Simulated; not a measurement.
# Mg3Sb2, HSE06: a self-consistent calculation at fixed positions

Program: an electronic-structure code (development build), plane waves with its own PAW datasets. The cell matches entry 1539534 of the Crystallography Open Database, at 1.009 times its volume per atom.

## Input

Lengths are in Å, energies in eV and positions fractional. Keys for the starting density, mixing and convergence are left out.

```yaml
crystal:
  lattice:
    - [2.293653, 3.972719, 0.0]
    - [-2.293653, 3.972719, 0.0]
    - [0.0, 0.0, 7.251614]
  atoms:
    - { symbol: Mg, position: [0.0, 0.0, 0.0] }
    - { symbol: Sb, position: [0.3333, 0.3334, 0.235] }
    - { symbol: Sb, position: [0.6667, 0.6666, 0.765] }
    - { symbol: Mg, position: [0.3333, 0.3334, 0.63] }
    - { symbol: Mg, position: [0.6667, 0.6666, 0.37] }
kpoints:
  mp_grid: { grid: [3, 3, 2], shift: [0, 0, 0] }
magnetization:
  spin_polarized: false
scf:
  occupations: { method: fermi_dirac }
hamiltonian:
  pseudopotentials: { kind: paw }
  xc: hse06
basis:
  ecutwfc: 420
```

## Result

The hybrid ran on the mesh above. Its free energy and density were then corrected to a 5×5×3 mesh, by adding the change that a PBE run showed between the two meshes.

- Free energy: -18752.0684 eV per cell, -3750.4137 eV per atom (its zero depends on the PAW datasets)
- Valence electrons: 60
- k-points at the start of the run: 8
- Spin: not polarised

Electrons near each atom are the smooth valence density's integral over a sphere (radii in Å: Mg 1.40, Sb 1.40). The spheres may overlap, only waves up to 11 Å⁻¹ are summed, and the values aren't ionic charges.

| Atom | Electrons |
|---|---|
| Mg 1 | 8.63 |
| Sb 2 | 13.28 |
| Sb 3 | 13.28 |
| Mg 4 | 8.93 |
| Mg 5 | 8.93 |

Long-wave Fourier components of the smooth valence density, as its integral over the cell times exp(-iG·r), in electrons:

| h k l | d, Å | Re | Im |
|---|---|---|---|
| 0 0 1 | 7.252 | -0.87 | 0.00 |
| 0 1 0 | 3.973 | -11.0 | 0.00 |
| 1 1 0 | 3.973 | -11.0 | 0.00 |
| 1 0 0 | 3.973 | -11.0 | 0.00 |
| 0 0 2 | 3.626 | -13.7 | 0.00 |
| 0 1 1 | 3.484 | 3.82 | 0.00 |
| 0 1 -1 | 3.484 | 19.5 | 0.00 |
| 1 0 1 | 3.484 | 3.81 | 0.00 |
| 1 0 -1 | 3.484 | 19.5 | 0.00 |
| 1 1 1 | 3.484 | 19.5 | 0.00 |
| 1 1 -1 | 3.484 | 3.81 | 0.00 |
| 0 1 2 | 2.678 | 0.78 | 0.00 |
| 0 1 -2 | 2.678 | 29.1 | 0.00 |
| 1 1 2 | 2.678 | 29.1 | 0.00 |

This state isn't known to be the ground state.
